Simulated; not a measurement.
# Sc2Cl2O4H4, a composed functional: a self-consistent calculation at fixed positions

Program: an electronic-structure code (development build), plane waves with its own PAW datasets. The cell is a known structure type with other elements put in, then strained and with its atoms displaced. It was generated, and needn't be a real material.

## Input

Lengths are in Å, energies in eV and positions fractional. Keys for the starting density, mixing and convergence are left out.

```yaml
crystal:
  lattice:
    - [6.116013, -0.119113, -0.02541]
    - [-0.068632, 3.554775, -0.092298]
    - [-1.787525, -0.128705, 6.197875]
  atoms:
    - { symbol: Sc, position: [0.273587, 0.233851, 0.105057] }
    - { symbol: Sc, position: [0.717466, 0.744301, 0.894037] }
    - { symbol: Cl, position: [0.221215, 0.750711, 0.419837] }
    - { symbol: Cl, position: [0.766974, 0.239423, 0.572819] }
    - { symbol: O, position: [0.103732, 0.749871, 0.903893] }
    - { symbol: O, position: [0.893457, 0.252091, 0.096753] }
    - { symbol: H, position: [0.130164, 0.75561, 0.769313] }
    - { symbol: H, position: [0.872622, 0.24645, 0.236062] }
    - { symbol: O, position: [0.539162, 0.753932, 0.164489] }
    - { symbol: O, position: [0.458287, 0.240084, 0.839291] }
    - { symbol: H, position: [0.642049, 0.767851, 0.292725] }
    - { symbol: H, position: [0.346833, 0.253324, 0.696013] }
kpoints:
  mp_grid: { grid: [3, 5, 3], shift: [0.0, 0.0, 0.5] }
magnetization:
  spin_polarized: false
scf:
  occupations: { method: fermi_dirac }
  lower_state_search: "off"
hamiltonian:
  pseudopotentials: { kind: paw }
  xc: { exchange: r2scan, correlation: pbe }
basis:
  ecutwfc: 500
```

## Result

- Free energy: -8801.5181 eV per cell, -733.4598 eV per atom (its zero depends on the PAW datasets)
- Energy extrapolated to zero smearing: -8801.5181 eV per cell
- Valence electrons: 64
- k-points at the start of the run: 23
- Spin: not polarised

Electrons near each atom are the smooth valence density's integral over a sphere (radii in Å: Sc 1.40, Cl 1.28, O 0.95, H 0.66). The spheres may overlap, only waves up to 11 Å⁻¹ are summed, and the values aren't ionic charges.

| Atom | Electrons |
|---|---|
| Sc 1 | 9.30 |
| Sc 2 | 9.27 |
| Cl 3 | 6.28 |
| Cl 4 | 6.27 |
| O 5 | 5.95 |
| O 6 | 5.93 |
| H 7 | 1.16 |
| H 8 | 1.12 |
| O 9 | 5.97 |
| O 10 | 5.88 |
| H 11 | 1.30 |
| H 12 | 1.00 |

Long-wave Fourier components of the smooth valence density, as its integral over the cell times exp(-iG·r), in electrons:

| h k l | d, Å | Re | Im |
|---|---|---|---|
| 0 0 1 | 6.184 | 18.7 | -0.33 |
| 1 0 0 | 5.864 | -3.33 | -0.07 |
| 1 0 -1 | 5.022 | 5.13 | 0.10 |
| 1 0 1 | 3.758 | -6.87 | -0.51 |
| 0 1 0 | 3.549 | 1.23 | 0.07 |
| 0 1 -1 | 3.150 | 1.91 | 0.36 |
| 1 0 -2 | 3.123 | 5.37 | 0.26 |
| 1 -1 0 | 3.108 | 1.29 | -0.57 |
| 0 0 2 | 3.092 | 4.59 | 0.25 |
| 0 1 1 | 3.011 | -1.40 | -0.25 |
| 2 0 -1 | 2.997 | -0.02 | -0.08 |
| 1 1 0 | 2.969 | -2.31 | -0.77 |
| 2 0 0 | 2.932 | -8.07 | -1.00 |
| 1 -1 -1 | 2.901 | 0.60 | -0.77 |

This state isn't known to be the ground state.
